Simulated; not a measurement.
# Si, a composed functional: a self-consistent calculation at fixed positions

Program: an electronic-structure code (development build), plane waves with its own PAW datasets. The system is an isolated atom, molecule or cluster in a periodic box.

## Input

Lengths are in Å, energies in eV and positions fractional. Keys for the starting density, mixing and convergence are left out.

```yaml
crystal:
  lattice:
    - [11.411438, 0.0, 0.0]
    - [0.0, 11.552819, 0.0]
    - [0.0, 0.0, 9.789762]
  atoms:
    - { symbol: Si, position: [0.233041, 0.749825, 0.76852] }
kpoints:
  mp_grid: { grid: [1, 1, 1], shift: [0.0, 0.0, 0.0] }
magnetization:
  spin_polarized: false
scf:
  occupations: { method: fermi_dirac }
  lower_state_search: "off"
hamiltonian:
  pseudopotentials: { kind: paw }
  xc:
    exchange: { pbe: { weight: 1.0, kappa: 1.006, mu: 0.123 } }
    correlation: { pbe: { weight: 1.0, beta: 0.0405 } }
basis:
  ecutwfc: 420
```

## Result

- Free energy: -617.3377 eV per cell, -617.3377 eV per atom (its zero depends on the PAW datasets)
- Energy extrapolated to zero smearing: -617.1468 eV per cell
- Valence electrons: 4
- k-points at the start of the run: 1
- Spin: not polarised

Electrons near each atom are the smooth valence density's integral over a sphere (radii in Å: Si 1.40). The spheres may overlap, only waves up to 11 Å⁻¹ are summed, and the values aren't ionic charges.

| Atom | Electrons |
|---|---|
| Si 1 | 2.54 |

Long-wave Fourier components of the smooth valence density, as its integral over the cell times exp(-iG·r), in electrons:

| h k l | d, Å | Re | Im |
|---|---|---|---|
| 0 1 0 | 11.553 | 0.00 | 3.61 |
| 1 0 0 | 11.411 | 0.38 | -3.59 |
| 0 0 1 | 9.790 | 0.40 | 3.45 |
| 1 1 0 | 8.119 | 3.25 | 0.35 |
| 1 -1 0 | 8.119 | -3.25 | -0.34 |
| 0 1 1 | 7.469 | -3.13 | 0.36 |
| 0 1 -1 | 7.469 | 3.13 | 0.37 |
| 1 0 1 | 7.430 | 3.14 | -0.03 |
| 1 0 -1 | 7.430 | -3.06 | -0.69 |
| 1 1 1 | 6.249 | 0.02 | 2.85 |
| 1 1 -1 | 6.249 | 0.63 | -2.78 |
| 1 -1 1 | 6.249 | -0.03 | -2.85 |
| 1 -1 -1 | 6.249 | -0.63 | 2.78 |
| 0 2 0 | 5.776 | -2.69 | -0.01 |

This state isn't known to be the ground state.
